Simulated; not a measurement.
# Tb2In2Ag4, a composed functional: a self-consistent calculation at fixed positions

Program: an electronic-structure code (development build), plane waves with its own PAW datasets. The cell is disordered. It was generated, and needn't be a real material.

## Input

Lengths are in Å, energies in eV and positions fractional. Keys for the starting density, mixing and convergence are left out.

```yaml
crystal:
  lattice:
    - [6.268297, -0.698976, -1.225059]
    - [-0.288383, 6.044734, -0.68605]
    - [-0.776298, -0.814072, 4.820253]
  atoms:
    - { symbol: Tb, position: [0.880979, 0.729938, 0.592648] }
    - { symbol: Tb, position: [0.122104, 0.548449, 0.126009] }
    - { symbol: In, position: [0.446335, 0.765087, 0.725679] }
    - { symbol: In, position: [0.525717, 0.467038, 0.017405] }
    - { symbol: Ag, position: [0.463113, 0.339047, 0.452025] }
    - { symbol: Ag, position: [0.673829, 0.027711, 0.273335] }
    - { symbol: Ag, position: [0.737323, 0.153262, 0.838914] }
    - { symbol: Ag, position: [0.070938, 0.033549, 0.225229] }
kpoints:
  mp_grid: { grid: [3, 3, 4], shift: [0.0, 0.0, 0.0] }
magnetization:
  spin_polarized: false
scf:
  occupations: { method: fermi_dirac }
  lower_state_search: "off"
hamiltonian:
  pseudopotentials: { kind: paw }
  xc: { exchange: b88, correlation: lda }
basis:
  ecutwfc: 420
```

## Result

- Free energy: -62079.0401 eV per cell, -7759.8800 eV per atom (its zero depends on the PAW datasets)
- Energy extrapolated to zero smearing: -62078.6548 eV per cell
- Valence electrons: 140
- k-points at the start of the run: 19
- Spin: not polarised

Electrons near each atom are the smooth valence density's integral over a sphere (radii in Å: Tb 1.40, In 1.40, Ag 1.40). The spheres may overlap, only waves up to 11 Å⁻¹ are summed, and the values aren't ionic charges.

| Atom | Electrons |
|---|---|
| Tb 1 | 17.06 |
| Tb 2 | 17.08 |
| In 3 | 11.86 |
| In 4 | 11.88 |
| Ag 5 | 18.46 |
| Ag 6 | 18.37 |
| Ag 7 | 18.45 |
| Ag 8 | 18.24 |

Long-wave Fourier components of the smooth valence density, as its integral over the cell times exp(-iG·r), in electrons:

| h k l | d, Å | Re | Im |
|---|---|---|---|
| 1 0 0 | 5.910 | -8.06 | 18.6 |
| 0 1 0 | 5.702 | 6.60 | -4.93 |
| 1 -1 0 | 4.702 | 3.94 | 5.85 |
| 0 0 1 | 4.428 | -0.15 | -16.0 |
| 1 0 -1 | 4.422 | 23.8 | 8.23 |
| 0 1 -1 | 4.235 | 8.29 | 2.38 |
| 1 1 -1 | 3.778 | 3.03 | -9.95 |
| 1 1 0 | 3.687 | 17.3 | 39.7 |
| 1 -1 -1 | 3.266 | -18.5 | 28.6 |
| 1 -1 1 | 3.183 | -16.7 | 8.78 |
| 0 1 1 | 3.047 | -14.5 | -13.2 |
| 1 0 1 | 3.042 | -7.11 | -14.1 |
| 2 0 -1 | 3.035 | 27.2 | -18.2 |
| 2 0 0 | 2.955 | 13.5 | -14.0 |

This state isn't known to be the ground state.
